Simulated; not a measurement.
# Bi2Ga4Pb8, PBE: a self-consistent calculation at fixed positions

Program: an electronic-structure code (development build), plane waves with its own PAW datasets. The cell is a known structure type with other elements put in, then strained and with its atoms displaced. It was generated, and needn't be a real material.

## Input

Lengths are in Å, energies in eV and positions fractional. Keys for the starting density, mixing and convergence are left out.

```yaml
crystal:
  lattice:
    - [-10.574269, -0.02297, -0.013915]
    - [0.00847, 0.0, 6.4252]
    - [0.016857, 5.800316, 3.2126]
  atoms:
    - { symbol: Bi, position: [0.764354, 0.97672, 0.042361] }
    - { symbol: Bi, position: [0.246812, 0.018913, 0.941818] }
    - { symbol: Ga, position: [0.944168, 0.300001, 0.32027] }
    - { symbol: Ga, position: [0.05473, 0.625415, 0.651047] }
    - { symbol: Ga, position: [0.552272, 0.301815, 0.330224] }
    - { symbol: Ga, position: [0.453833, 0.638349, 0.655838] }
    - { symbol: Pb, position: [0.939301, 0.633579, 0.356051] }
    - { symbol: Pb, position: [0.061239, 0.000514, 0.628102] }
    - { symbol: Pb, position: [0.557525, 0.634498, 0.361535] }
    - { symbol: Pb, position: [0.440946, 0.98517, 0.635219] }
    - { symbol: Pb, position: [0.007563, 0.333134, 0.993807] }
    - { symbol: Pb, position: [0.497503, 0.32626, 0.990772] }
    - { symbol: Pb, position: [0.754291, 0.133902, 0.361201] }
    - { symbol: Pb, position: [0.244613, 0.48529, 0.634869] }
kpoints:
  mp_grid: { grid: [2, 3, 3], shift: [0.5, 0.0, 0.0] }
magnetization:
  spin_polarized: false
scf:
  occupations: { method: fermi_dirac }
  lower_state_search: "off"
hamiltonian:
  pseudopotentials: { kind: paw }
  xc: pbe
basis:
  ecutwfc: 420
```

## Result

- Free energy: -135152.8326 eV per cell, -9653.7738 eV per atom (its zero depends on the PAW datasets)
- Energy extrapolated to zero smearing: -135152.7238 eV per cell
- Valence electrons: 194
- k-points at the start of the run: 9
- Spin: not polarised

Electrons near each atom are the smooth valence density's integral over a sphere (radii in Å: Bi 1.40, Ga 1.40, Pb 1.40). The spheres may overlap, only waves up to 11 Å⁻¹ are summed, and the values aren't ionic charges.

| Atom | Electrons |
|---|---|
| Bi 1 | 12.93 |
| Bi 2 | 12.96 |
| Ga 3 | 13.40 |
| Ga 4 | 13.38 |
| Ga 5 | 13.15 |
| Ga 6 | 13.40 |
| Pb 7 | 12.43 |
| Pb 8 | 12.33 |
| Pb 9 | 12.41 |
| Pb 10 | 12.43 |
| Pb 11 | 12.53 |
| Pb 12 | 12.43 |
| Pb 13 | 12.48 |
| Pb 14 | 12.47 |

Long-wave Fourier components of the smooth valence density, as its integral over the cell times exp(-iG·r), in electrons:

| h k l | d, Å | Re | Im |
|---|---|---|---|
| 1 0 0 | 10.574 | 1.87 | -0.49 |
| 0 0 1 | 5.800 | -22.5 | -0.40 |
| 0 1 0 | 5.621 | -5.70 | -16.0 |
| 0 1 1 | 5.621 | -3.70 | -16.0 |
| 2 0 0 | 5.287 | 44.9 | 0.32 |
| 1 0 -1 | 5.095 | -47.1 | 2.32 |
| 1 0 1 | 5.076 | 49.6 | -0.53 |
| 1 -1 -1 | 4.972 | 11.9 | -8.44 |
| 1 -1 0 | 4.963 | -9.80 | 9.07 |
| 1 1 0 | 4.963 | 10.4 | 5.80 |
| 1 1 1 | 4.954 | -8.67 | -8.39 |
| 2 0 -1 | 3.916 | -25.6 | 3.27 |
| 2 0 1 | 3.899 | -19.7 | 0.83 |
| 2 -1 -1 | 3.860 | -34.2 | 5.71 |

This state isn't known to be the ground state.
